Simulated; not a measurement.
# InAg2Nd, PBE: a self-consistent calculation at fixed positions

Program: an electronic-structure code (development build), plane waves with its own PAW datasets. The cell is a known structure type with other elements put in, at an estimated volume. It was generated, and needn't be a real material.

## Input

Lengths are in Å, energies in eV and positions fractional. Keys for the starting density, mixing and convergence are left out.

```yaml
crystal:
  lattice:
    - [0.0, 3.512675, 3.512675]
    - [3.512675, 0.0, 3.512675]
    - [3.512675, 3.512675, 0.0]
  atoms:
    - { symbol: In, position: [0.0, 0.0, 0.0] }
    - { symbol: Ag, position: [0.25, 0.25, 0.25] }
    - { symbol: Ag, position: [0.75, 0.75, 0.75] }
    - { symbol: Nd, position: [0.5, 0.5, 0.5] }
kpoints:
  mp_grid: { grid: [5, 5, 5], shift: [0.0, 0.0, 0.0] }
magnetization:
  spin_polarized: false
scf:
  occupations: { method: fermi_dirac }
  lower_state_search: "off"
hamiltonian:
  pseudopotentials: { kind: paw }
  xc: pbe
basis:
  ecutwfc: 420
```

## Result

- Free energy: -28109.5838 eV per cell, -7027.3959 eV per atom (its zero depends on the PAW datasets)
- Energy extrapolated to zero smearing: -28109.2712 eV per cell
- Valence electrons: 65
- k-points at the start of the run: 10
- Spin: not polarised

Electrons near each atom are the smooth valence density's integral over a sphere (radii in Å: In 1.40, Ag 1.40, Nd 1.40). The spheres may overlap, only waves up to 11 Å⁻¹ are summed, and the values aren't ionic charges.

| Atom | Electrons |
|---|---|
| In 1 | 11.47 |
| Ag 2 | 18.13 |
| Ag 3 | 18.13 |
| Nd 4 | 11.58 |

Long-wave Fourier components of the smooth valence density, as its integral over the cell times exp(-iG·r), in electrons:

| h k l | d, Å | Re | Im |
|---|---|---|---|
| 0 0 1 | 4.056 | 0.54 | 0.00 |
| 0 1 0 | 4.056 | 0.54 | 0.00 |
| 1 0 0 | 4.056 | 0.54 | 0.00 |
| 1 1 1 | 4.056 | 0.54 | 0.00 |
| 0 1 1 | 3.513 | -11.6 | 0.00 |
| 1 0 1 | 3.513 | -11.6 | 0.00 |
| 1 1 0 | 3.513 | -11.6 | 0.00 |
| 0 1 -1 | 2.484 | 32.6 | 0.00 |
| 1 0 -1 | 2.484 | 32.6 | 0.00 |
| 1 1 2 | 2.484 | 32.6 | 0.00 |
| 1 2 1 | 2.484 | 32.6 | 0.00 |
| 1 -1 0 | 2.484 | 32.6 | 0.00 |
| 2 1 1 | 2.484 | 32.6 | 0.00 |
| 1 2 2 | 2.118 | 1.47 | 0.00 |

This state isn't known to be the ground state.
